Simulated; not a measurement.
# Hg4In4, PBE with spin-orbit coupling: a self-consistent calculation at fixed positions

Program: an electronic-structure code (development build), plane waves with its own PAW datasets. The cell is strained, with displaced atoms. It was generated, and needn't be a real material.

## Input

Lengths are in Å, energies in eV and positions fractional. Keys for the starting density, mixing and convergence are left out.

```yaml
crystal:
  lattice:
    - [1.823121, 5.153432, -4.23115]
    - [-5.488875, 1.117147, 4.32559]
    - [1.743444, 1.05988, 4.233037]
  atoms:
    - { symbol: Hg, position: [0.00927, 0.022996, 0.044936] }
    - { symbol: Hg, position: [0.538458, 0.517754, 0.02185] }
    - { symbol: Hg, position: [0.458699, 0.975629, 0.475921] }
    - { symbol: Hg, position: [0.975441, 0.479273, 0.493169] }
    - { symbol: In, position: [0.276744, 0.27713, 0.450844] }
    - { symbol: In, position: [0.774366, 0.713649, 0.51571] }
    - { symbol: In, position: [0.765154, 0.251006, 0.006498] }
    - { symbol: In, position: [0.216792, 0.764774, 0.000538] }
kpoints:
  mp_grid: { grid: [3, 3, 4], shift: [0.5, 0.0, 0.5] }
magnetization:
  noncollinear: true
  spin_orbit: true
scf:
  occupations: { method: fermi_dirac }
hamiltonian:
  pseudopotentials: { kind: paw_fr }
  xc: pbe
basis:
  ecutwfc: 420
```

## Result

- Free energy: -77814.1417 eV per cell, -9726.7677 eV per atom (its zero depends on the PAW datasets)
- Energy extrapolated to zero smearing: -77814.0845 eV per cell
- Valence electrons: 132
- k-points at the start of the run: 18
- Spin: spinor wavefunctions, with every site's spin moment under 0.01 μB

Electrons near each atom are the smooth valence density's integral over a sphere (radii in Å: Hg 1.40, In 1.40). The spheres may overlap, only waves up to 11 Å⁻¹ are summed, and the values aren't ionic charges.

| Atom | Electrons |
|---|---|
| Hg 1 | 18.69 |
| Hg 2 | 18.68 |
| Hg 3 | 18.63 |
| Hg 4 | 18.71 |
| In 5 | 11.48 |
| In 6 | 11.51 |
| In 7 | 11.46 |
| In 8 | 11.45 |

Long-wave Fourier components of the smooth valence density, as its integral over the cell times exp(-iG·r), in electrons:

| h k l | d, Å | Re | Im |
|---|---|---|---|
| 0 1 0 | 6.158 | -3.57 | -0.35 |
| 1 0 0 | 6.040 | 4.01 | 1.59 |
| 1 -1 0 | 5.618 | -0.35 | -9.23 |
| 0 0 1 | 4.416 | -0.09 | -12.1 |
| 1 -1 -1 | 4.247 | 24.2 | 7.88 |
| 0 1 1 | 3.977 | -0.06 | -4.50 |
| 1 0 -1 | 3.904 | 5.83 | 4.00 |
| 1 1 0 | 3.631 | 1.02 | -15.2 |
| 1 -2 0 | 3.358 | -10.5 | 3.34 |
| 1 0 1 | 3.301 | -1.10 | 3.49 |
| 2 -1 0 | 3.300 | -2.42 | 5.75 |
| 0 1 -1 | 3.296 | 7.20 | 2.13 |
| 1 -2 -1 | 3.194 | -2.31 | 2.70 |
| 2 -1 -1 | 3.123 | -4.78 | 4.87 |

This state isn't known to be the ground state.
